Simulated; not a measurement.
# B2, r2SCAN: a self-consistent calculation at fixed positions

Program: an electronic-structure code (development build), plane waves with its own PAW datasets. The cell is a known structure type with other elements put in, then strained and with its atoms displaced. It was generated, and needn't be a real material.

## Input

Lengths are in Å, energies in eV and positions fractional. Keys for the starting density, mixing and convergence are left out.

```yaml
crystal:
  lattice:
    - [2.336289, 0.006072, -0.015386]
    - [-1.162886, 2.030182, 0.014545]
    - [-0.02452, 0.012608, 3.656097]
  atoms:
    - { symbol: B, position: [0.509586, 0.615674, 0.322543] }
    - { symbol: B, position: [0.618969, 0.334876, 0.764051] }
kpoints:
  mp_grid: { grid: [9, 9, 5], shift: [0.0, 0.5, 0.5] }
magnetization:
  spin_polarized: false
scf:
  occupations: { method: fermi_dirac }
  lower_state_search: "off"
hamiltonian:
  pseudopotentials: { kind: paw }
  xc: r2scan
basis:
  ecutwfc: 500
```

## Result

- Free energy: -309.1036 eV per cell, -154.5518 eV per atom (its zero depends on the PAW datasets)
- Energy extrapolated to zero smearing: -309.0951 eV per cell
- Valence electrons: 6
- k-points at the start of the run: 203
- Spin: not polarised

Electrons near each atom are the smooth valence density's integral over a sphere (radii in Å: B 1.15). The spheres may overlap, only waves up to 11 Å⁻¹ are summed, and the values aren't ionic charges.

| Atom | Electrons |
|---|---|
| B 1 | 2.57 |
| B 2 | 2.57 |

Long-wave Fourier components of the smooth valence density, as its integral over the cell times exp(-iG·r), in electrons:

| h k l | d, Å | Re | Im |
|---|---|---|---|
| 0 0 1 | 3.656 | -0.60 | 0.17 |
| 0 1 0 | 2.033 | -0.64 | -0.10 |
| 1 0 0 | 2.030 | -0.83 | 0.35 |
| 1 -1 0 | 2.021 | 0.34 | -0.21 |
| 0 0 2 | 1.828 | -0.22 | 0.13 |
| 0 1 1 | 1.782 | 0.39 | -0.05 |
| 1 0 -1 | 1.781 | 0.26 | -0.03 |
| 1 -1 -1 | 1.780 | -0.40 | 0.12 |
| 0 1 -1 | 1.772 | -0.13 | -0.06 |
| 1 0 1 | 1.769 | 0.03 | -0.02 |
| 1 -1 1 | 1.758 | 0.14 | -0.15 |
| 1 -1 -2 | 1.366 | 0.05 | 0.00 |
| 0 1 2 | 1.364 | -0.06 | 0.03 |
| 1 0 -2 | 1.364 | -0.10 | -0.01 |

This state isn't known to be the ground state.
